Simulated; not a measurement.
# Yb2Ni2Fe3, r2SCAN: a self-consistent calculation at fixed positions

Program: an electronic-structure code (development build), plane waves with its own PAW datasets. The cell is a known structure type with other elements put in, at an estimated volume. It was generated, and needn't be a real material.

## Input

Lengths are in Å, energies in eV and positions fractional. Keys for the starting density, mixing and convergence are left out.

```yaml
crystal:
  lattice:
    - [3.781542, 0.0, 0.0]
    - [1.890771, -10.075907, 0.0]
    - [0.0, 0.0, -3.476932]
  atoms:
    - { symbol: Yb, position: [0.17641, 0.64718, 0.0] }
    - { symbol: Yb, position: [0.82359, 0.35282, 0.0] }
    - { symbol: Ni, position: [0.28698, 0.42604, 0.5] }
    - { symbol: Ni, position: [0.71302, 0.57396, 0.5] }
    - { symbol: Fe, position: [0.4198, 0.1604, 0.5] }
    - { symbol: Fe, position: [0.5802, 0.8396, 0.5] }
    - { symbol: Fe, position: [0.0, 0.0, 0.0] }
kpoints:
  mp_grid: { grid: [5, 2, 5], shift: [0.0, 0.0, 0.5] }
magnetization:
  spin_polarized: false
scf:
  occupations: { method: gaussian, width: 0.2322 }
  lower_state_search: standard
hamiltonian:
  pseudopotentials: { kind: paw }
  xc: r2scan
basis:
  ecutwfc: 500
```

## Result

- Free energy: -52750.6063 eV per cell, -7535.8009 eV per atom (its zero depends on the PAW datasets)
- Energy extrapolated to zero smearing: -52750.2781 eV per cell
- Valence electrons: 132
- k-points at the start of the run: 18
- Spin: not polarised

Electrons near each atom are the smooth valence density's integral over a sphere (radii in Å: Yb 1.40, Ni 1.38, Fe 1.40). The spheres may overlap, only waves up to 11 Å⁻¹ are summed, and the values aren't ionic charges.

| Atom | Electrons |
|---|---|
| Yb 1 | 22.18 |
| Yb 2 | 22.18 |
| Ni 3 | 17.87 |
| Ni 4 | 17.87 |
| Fe 5 | 15.05 |
| Fe 6 | 15.05 |
| Fe 7 | 14.94 |

Long-wave Fourier components of the smooth valence density, as its integral over the cell times exp(-iG·r), in electrons:

| h k l | d, Å | Re | Im |
|---|---|---|---|
| 0 1 0 | 10.076 | -27.0 | 0.00 |
| 0 2 0 | 5.038 | 10.0 | 0.00 |
| 1 0 0 | 3.717 | -0.08 | 0.00 |
| 1 1 0 | 3.717 | -0.08 | 0.00 |
| 0 0 1 | 3.477 | -5.93 | 0.00 |
| 0 3 0 | 3.359 | 15.6 | 0.00 |
| 1 2 0 | 3.295 | -5.09 | 0.00 |
| 1 -1 0 | 3.295 | -5.09 | 0.00 |
| 0 1 1 | 3.287 | 3.88 | 0.00 |
| 0 1 -1 | 3.287 | 3.88 | 0.00 |
| 0 2 1 | 2.862 | -4.05 | 0.00 |
| 0 2 -1 | 2.862 | -4.05 | 0.00 |
| 1 3 0 | 2.758 | 27.5 | 0.00 |
| 1 -2 0 | 2.758 | 27.5 | 0.00 |

This state isn't known to be the ground state.
